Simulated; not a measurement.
# Hg2Cl8PdRb2Br, PBE: a self-consistent calculation at fixed positions

Program: an electronic-structure code (development build), plane waves with its own PAW datasets. The cell is a crystal's, with a point defect. It was generated, and needn't be a real material.

## Input

Lengths are in Å, energies in eV and positions fractional. Keys for the starting density, mixing and convergence are left out.

```yaml
crystal:
  lattice:
    - [5.89388, 3.568186, 0.003326]
    - [5.956394, -3.673141, 0.033477]
    - [3.445211, 0.010096, -9.65422]
  atoms:
    - { symbol: Hg, position: [0.145144, 0.128875, 0.594286] }
    - { symbol: Hg, position: [0.868941, 0.86018, 0.383245] }
    - { symbol: Cl, position: [0.894601, 0.912191, 0.704188] }
    - { symbol: Cl, position: [0.037243, 0.110708, 0.336531] }
    - { symbol: Cl, position: [0.877602, 0.363278, 0.86223] }
    - { symbol: Cl, position: [0.613406, 0.116505, 0.134698] }
    - { symbol: Cl, position: [0.071521, 0.651679, 0.130981] }
    - { symbol: Cl, position: [0.354944, 0.89775, 0.871013] }
    - { symbol: Pd, position: [0.971649, 0.987847, 0.015943] }
    - { symbol: Rb, position: [0.380508, 0.338926, 0.84434] }
    - { symbol: Rb, position: [0.614729, 0.645854, 0.15982] }
    - { symbol: Cl, position: [0.355054, 0.332219, 0.498381] }
    - { symbol: Cl, position: [0.681162, 0.648001, 0.513926] }
    - { symbol: Br, position: [0.57509, 0.943956, 0.628334] }
kpoints:
  mp_grid: { grid: [3, 3, 2], shift: [0.5, 0.5, 0.0] }
magnetization:
  spin_polarized: false
scf:
  occupations: { method: fermi_dirac }
  lower_state_search: "off"
hamiltonian:
  pseudopotentials: { kind: paw }
  xc: pbe
basis:
  ecutwfc: 420
```

## Result

- Free energy: -52561.2156 eV per cell, -3754.3725 eV per atom (its zero depends on the PAW datasets)
- Energy extrapolated to zero smearing: -52561.1222 eV per cell
- Valence electrons: 139
- k-points at the start of the run: 10
- Spin: not polarised

Electrons near each atom are the smooth valence density's integral over a sphere (radii in Å: Hg 1.40, Cl 1.28, Pd 1.40, Rb 1.40, Br 1.40). The spheres may overlap, only waves up to 11 Å⁻¹ are summed, and the values aren't ionic charges.

| Atom | Electrons |
|---|---|
| Hg 1 | 18.52 |
| Hg 2 | 18.57 |
| Cl 3 | 6.17 |
| Cl 4 | 6.18 |
| Cl 5 | 6.16 |
| Cl 6 | 6.25 |
| Cl 7 | 6.30 |
| Cl 8 | 6.21 |
| Pd 9 | 17.32 |
| Rb 10 | 7.45 |
| Rb 11 | 7.44 |
| Cl 12 | 6.27 |
| Cl 13 | 6.29 |
| Br 14 | 6.27 |

Long-wave Fourier components of the smooth valence density, as its integral over the cell times exp(-iG·r), in electrons:

| h k l | d, Å | Re | Im |
|---|---|---|---|
| 0 0 1 | 9.665 | -8.88 | 1.94 |
| 0 1 0 | 6.130 | 41.4 | 2.26 |
| 1 0 0 | 6.023 | 28.7 | 7.86 |
| 1 1 1 | 5.734 | 41.3 | -0.36 |
| 0 1 1 | 5.645 | 12.6 | 4.00 |
| 1 0 1 | 5.602 | 16.7 | -5.02 |
| 1 1 0 | 5.586 | 2.31 | 5.43 |
| 0 0 2 | 4.832 | 18.7 | -5.59 |
| 0 1 -1 | 4.808 | -23.4 | -0.17 |
| 1 0 -1 | 4.731 | -18.8 | 8.80 |
| 1 1 2 | 4.464 | -7.56 | 3.02 |
| 1 1 -1 | 4.260 | 4.28 | 9.86 |
| 0 1 2 | 4.168 | 5.55 | -7.80 |
| 1 0 2 | 4.168 | 3.09 | 1.66 |

This state isn't known to be the ground state.
